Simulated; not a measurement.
# SnTaS3Mg3NF3, a composed functional: a self-consistent calculation at fixed positions

Program: an electronic-structure code (development build), plane waves with its own PAW datasets. The cell is a stack of two films. It was generated, and needn't be a real material.

## Input

Lengths are in Å, energies in eV and positions fractional. Keys for the starting density, mixing and convergence are left out.

```yaml
crystal:
  lattice:
    - [4.473513, 0.058129, -0.106699]
    - [0.058129, 4.448255, -0.079903]
    - [-0.235386, -0.176273, 9.862363]
  atoms:
    - { symbol: Sn, position: [0.306127, 0.606682, 0.118973] }
    - { symbol: Ta, position: [0.797653, 0.098407, 0.376299] }
    - { symbol: S, position: [0.795785, 0.611733, 0.374571] }
    - { symbol: S, position: [0.791156, 0.111143, 0.121351] }
    - { symbol: S, position: [0.320789, 0.10502, 0.393141] }
    - { symbol: Mg, position: [0.741924, 0.091823, 0.628435] }
    - { symbol: Mg, position: [0.249714, 0.10211, 0.827444] }
    - { symbol: Mg, position: [0.760799, 0.583098, 0.835443] }
    - { symbol: "N", position: [0.754277, 0.080761, 0.833056] }
    - { symbol: F, position: [0.234878, 0.607006, 0.831469] }
    - { symbol: F, position: [0.761664, 0.574226, 0.631807] }
    - { symbol: F, position: [0.265325, 0.08598, 0.640349] }
kpoints:
  mp_grid: { grid: [4, 4, 2], shift: [0.0, 0.0, 0.0] }
magnetization:
  spin_polarized: false
scf:
  occupations: { method: gaussian, width: 0.0399 }
  lower_state_search: "off"
hamiltonian:
  pseudopotentials: { kind: paw }
  xc: { exchange: { slater: 0.78, rpbe: 0.22 }, correlation: vwn5 }
basis:
  ecutwfc: 420
```

## Result

- Free energy: -26842.1879 eV per cell, -2236.8490 eV per atom (its zero depends on the PAW datasets)
- Energy extrapolated to zero smearing: -26842.1850 eV per cell
- Valence electrons: 101
- k-points at the start of the run: 20
- Spin: not polarised

Electrons near each atom are the smooth valence density's integral over a sphere (radii in Å: Sn 1.40, Ta 1.40, S 1.32, Mg 1.40, N 1.02, F 0.96). The spheres may overlap, only waves up to 11 Å⁻¹ are summed, and the values aren't ionic charges.

| Atom | Electrons |
|---|---|
| Sn 1 | 11.91 |
| Ta 2 | 12.00 |
| S 3 | 5.69 |
| S 4 | 5.15 |
| S 5 | 5.67 |
| Mg 6 | 9.37 |
| Mg 7 | 9.48 |
| Mg 8 | 9.25 |
| N 9 | 4.78 |
| F 10 | 6.70 |
| F 11 | 6.71 |
| F 12 | 6.75 |

Long-wave Fourier components of the smooth valence density, as its integral over the cell times exp(-iG·r), in electrons:

| h k l | d, Å | Re | Im |
|---|---|---|---|
| 0 0 1 | 9.849 | -3.79 | 15.4 |
| 0 0 2 | 4.925 | -14.5 | 5.79 |
| 1 0 0 | 4.469 | 0.26 | 9.70 |
| 0 1 0 | 4.445 | 7.69 | -5.30 |
| 1 0 -1 | 4.143 | -0.96 | -17.1 |
| 0 1 -1 | 4.106 | -16.2 | 8.08 |
| 0 1 1 | 4.000 | -11.9 | 12.1 |
| 1 0 1 | 3.999 | -3.26 | -15.2 |
| 1 0 -2 | 3.390 | 3.09 | -4.64 |
| 0 1 -2 | 3.358 | -2.47 | -2.91 |
| 0 0 3 | 3.283 | -7.95 | -9.12 |
| 0 1 2 | 3.244 | 1.91 | 3.11 |
| 1 0 2 | 3.235 | -4.81 | 6.30 |
| 1 1 0 | 3.191 | 4.09 | 0.54 |

This state isn't known to be the ground state.
